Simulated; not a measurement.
# Au8Ti4, PBE: a self-consistent calculation at fixed positions

Program: an electronic-structure code (development build), plane waves with its own PAW datasets. The cell is a known structure type with other elements put in, then strained and with its atoms displaced. It was generated, and needn't be a real material.

## Input

Lengths are in Å, energies in eV and positions fractional. Keys for the starting density, mixing and convergence are left out.

```yaml
crystal:
  lattice:
    - [5.196523, -0.016354, -0.006918]
    - [-2.612424, 4.524599, 0.004911]
    - [-0.011299, 0.002739, 8.467482]
  atoms:
    - { symbol: Au, position: [0.996198, 0.022611, 0.986594] }
    - { symbol: Au, position: [0.025587, 0.045684, 0.495608] }
    - { symbol: Ti, position: [0.332337, 0.660221, 0.073642] }
    - { symbol: Ti, position: [0.659906, 0.318703, 0.583207] }
    - { symbol: Ti, position: [0.32062, 0.620321, 0.423273] }
    - { symbol: Ti, position: [0.645623, 0.346905, 0.921924] }
    - { symbol: Au, position: [0.808882, 0.641445, 0.2386] }
    - { symbol: Au, position: [0.14124, 0.800423, 0.73629] }
    - { symbol: Au, position: [0.385798, 0.154637, 0.243407] }
    - { symbol: Au, position: [0.170699, 0.362388, 0.758986] }
    - { symbol: Au, position: [0.869099, 0.166829, 0.245989] }
    - { symbol: Au, position: [0.661489, 0.806838, 0.729469] }
kpoints:
  mp_grid: { grid: [4, 4, 2], shift: [0.0, 0.5, 0.0] }
magnetization:
  spin_polarized: false
scf:
  occupations: { method: fermi_dirac }
  lower_state_search: "off"
hamiltonian:
  pseudopotentials: { kind: paw }
  xc: pbe
basis:
  ecutwfc: 420
```

## Result

- Free energy: -115190.0430 eV per cell, -9599.1702 eV per atom (its zero depends on the PAW datasets)
- Energy extrapolated to zero smearing: -115189.7424 eV per cell
- Valence electrons: 200
- k-points at the start of the run: 16
- Spin: not polarised

Electrons near each atom are the smooth valence density's integral over a sphere (radii in Å: Au 1.40, Ti 1.40). The spheres may overlap, only waves up to 11 Å⁻¹ are summed, and the values aren't ionic charges.

| Atom | Electrons |
|---|---|
| Au 1 | 18.24 |
| Au 2 | 18.27 |
| Ti 3 | 10.68 |
| Ti 4 | 10.71 |
| Ti 5 | 10.71 |
| Ti 6 | 10.70 |
| Au 7 | 18.23 |
| Au 8 | 18.33 |
| Au 9 | 18.29 |
| Au 10 | 18.45 |
| Au 11 | 18.39 |
| Au 12 | 18.33 |

Long-wave Fourier components of the smooth valence density, as its integral over the cell times exp(-iG·r), in electrons:

| h k l | d, Å | Re | Im |
|---|---|---|---|
| 0 0 1 | 8.467 | -0.14 | 1.50 |
| 1 -1 0 | 4.516 | 26.2 | 4.44 |
| 0 1 0 | 4.516 | 15.2 | -5.12 |
| 1 0 0 | 4.492 | 23.9 | -0.26 |
| 0 0 2 | 4.234 | -37.9 | -5.51 |
| 1 -1 -1 | 3.989 | 11.2 | -3.52 |
| 0 1 1 | 3.986 | -16.5 | -4.02 |
| 0 1 -1 | 3.984 | 14.4 | 4.79 |
| 1 -1 1 | 3.981 | -9.89 | 0.09 |
| 1 0 -1 | 3.971 | -12.0 | -1.76 |
| 1 0 1 | 3.965 | 11.3 | 5.87 |
| 1 -1 -2 | 3.093 | 11.3 | 0.63 |
| 0 1 2 | 3.090 | 15.1 | -9.04 |
| 0 1 -2 | 3.088 | 2.29 | -5.32 |

This state isn't known to be the ground state.
